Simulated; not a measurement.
# Pb4Pt4, PBE: a self-consistent calculation at fixed positions

Program: an electronic-structure code (development build), plane waves with its own PAW datasets. The cell is a slab in vacuum. It was generated, and needn't be a real material.

## Input

Lengths are in Å, energies in eV and positions fractional. Keys for the starting density, mixing and convergence are left out.

```yaml
crystal:
  lattice:
    - [4.256679, 0.0, 0.0]
    - [-2.163759, -6.638883, 0.0]
    - [0.0, 0.0, 14.346092]
  atoms:
    - { symbol: Pb, position: [0.257223, 0.786942, 0.159129] }
    - { symbol: Pb, position: [0.596409, 0.481381, 0.36704] }
    - { symbol: Pb, position: [0.046285, 0.440163, 0.041639] }
    - { symbol: Pb, position: [0.391091, 0.117317, 0.259014] }
    - { symbol: Pt, position: [0.869629, 0.05665, 0.138505] }
    - { symbol: Pt, position: [0.225123, 0.751315, 0.345068] }
    - { symbol: Pt, position: [0.60059, 0.494247, 0.170454] }
    - { symbol: Pt, position: [0.939852, 0.217811, 0.380283] }
kpoints:
  mp_grid: { grid: [5, 3, 1], shift: [0.0, 0.5, 0.0] }
magnetization:
  spin_polarized: false
scf:
  occupations: { method: fermi_dirac }
  lower_state_search: "off"
hamiltonian:
  pseudopotentials: { kind: paw }
  xc: pbe
basis:
  ecutwfc: 420
```

## Result

- Free energy: -97712.8504 eV per cell, -12214.1063 eV per atom (its zero depends on the PAW datasets)
- Energy extrapolated to zero smearing: -97712.7707 eV per cell
- Valence electrons: 128
- k-points at the start of the run: 8
- Spin: not polarised

Electrons near each atom are the smooth valence density's integral over a sphere (radii in Å: Pb 1.40, Pt 1.40). The spheres may overlap, only waves up to 11 Å⁻¹ are summed, and the values aren't ionic charges.

| Atom | Electrons |
|---|---|
| Pb 1 | 12.28 |
| Pb 2 | 12.13 |
| Pb 3 | 12.02 |
| Pb 4 | 12.31 |
| Pt 5 | 16.94 |
| Pt 6 | 16.89 |
| Pt 7 | 16.95 |
| Pt 8 | 16.86 |

Long-wave Fourier components of the smooth valence density, as its integral over the cell times exp(-iG·r), in electrons:

| h k l | d, Å | Re | Im |
|---|---|---|---|
| 0 0 1 | 14.346 | 7.53 | -93.9 |
| 0 0 2 | 7.173 | -24.5 | -2.12 |
| 0 1 0 | 6.639 | -8.98 | -8.09 |
| 0 1 1 | 6.025 | -4.76 | 2.75 |
| 0 1 -1 | 6.025 | 0.47 | 1.16 |
| 0 1 2 | 4.872 | -5.84 | -10.8 |
| 0 1 -2 | 4.872 | -15.3 | -0.61 |
| 0 0 3 | 4.782 | 3.66 | -25.7 |
| 1 -1 0 | 4.060 | -11.1 | 3.65 |
| 1 0 0 | 4.047 | 6.55 | -3.38 |
| 1 -1 1 | 3.906 | -3.79 | 10.2 |
| 1 -1 -1 | 3.906 | 5.12 | -0.27 |
| 1 0 1 | 3.895 | 0.82 | 6.14 |
| 1 0 -1 | 3.895 | 8.19 | -0.33 |

This state isn't known to be the ground state.
